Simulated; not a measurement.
# Zn2Tb2, r2SCAN: a self-consistent calculation at fixed positions

Program: an electronic-structure code (development build), plane waves with its own PAW datasets. The cell matches entry 1540130 of the Crystallography Open Database, at 1.044 times its volume per atom.

## Input

Lengths are in Å, energies in eV and positions fractional. Keys for the starting density, mixing and convergence are left out.

```yaml
crystal:
  lattice:
    - [3.62745452, 0.0, 0.0]
    - [0.0, 3.62745452, 0.0]
    - [0.0, 0.0, 7.25490905]
  atoms:
    - { symbol: Zn, position: [0.5, 0.5, 0.25] }
    - { symbol: Zn, position: [0.5, 0.5, 0.75] }
    - { symbol: Tb, position: [0.0, 0.0, 0.0], spin: 6.0 }
    - { symbol: Tb, position: [0.0, 0.0, 0.5], spin: 6.0 }
kpoints:
  mp_grid: { grid: [5, 5, 3], shift: [0.5, 0.5, 0.5] }
magnetization:
  spin_polarized: true
scf:
  occupations: { method: fermi_dirac }
hamiltonian:
  pseudopotentials: { kind: paw }
  xc: r2scan
basis:
  ecutwfc: 500
```

## Result

- Free energy: -26566.6432 eV per cell, -6641.6608 eV per atom (its zero depends on the PAW datasets)
- Energy extrapolated to zero smearing: -26566.5726 eV per cell
- Valence electrons: 62
- k-points at the start of the run: 38 (the crystal's symmetry wasn't imposed)
- Spin: collinear
- Total spin moment of the cell: about 13.0 μB

Electrons near each atom are the smooth valence density's integral over a sphere (radii in Å: Zn 1.40, Tb 1.40). The spheres may overlap, only waves up to 11 Å⁻¹ are summed, and the values aren't ionic charges. The spin moments are the program's own, from other spheres that don't overlap.

| Atom | Electrons | Spin moment, μB |
|---|---|---|
| Zn 1 | 11.20 | 0.01 |
| Zn 2 | 11.20 | 0.01 |
| Tb 3 | 16.76 | 6.18 |
| Tb 4 | 16.76 | 6.18 |

Long-wave Fourier components of the smooth valence density, as its integral over the cell times exp(-iG·r), in electrons:

| h k l | d, Å | Re | Im |
|---|---|---|---|
| 0 0 2 | 3.627 | 7.43 | 0.00 |
| 0 1 0 | 3.627 | 7.45 | 0.00 |
| 1 0 0 | 3.627 | 7.45 | 0.00 |
| 0 1 2 | 2.565 | 35.4 | 0.00 |
| 0 1 -2 | 2.565 | 35.4 | 0.00 |
| 1 0 2 | 2.565 | 35.4 | 0.00 |
| 1 0 -2 | 2.565 | 35.4 | 0.00 |
| 1 1 0 | 2.565 | 35.4 | 0.00 |
| 1 -1 0 | 2.565 | 35.4 | 0.00 |
| 1 1 2 | 2.094 | 3.21 | 0.00 |
| 1 1 -2 | 2.094 | 3.21 | 0.00 |
| 1 -1 2 | 2.094 | 3.21 | 0.00 |
| 1 -1 -2 | 2.094 | 3.21 | 0.00 |
| 0 0 4 | 1.814 | 24.9 | 0.00 |

This state isn't known to be the ground state. An open f shell has many self-consistent states, and a run often ends in a higher one.
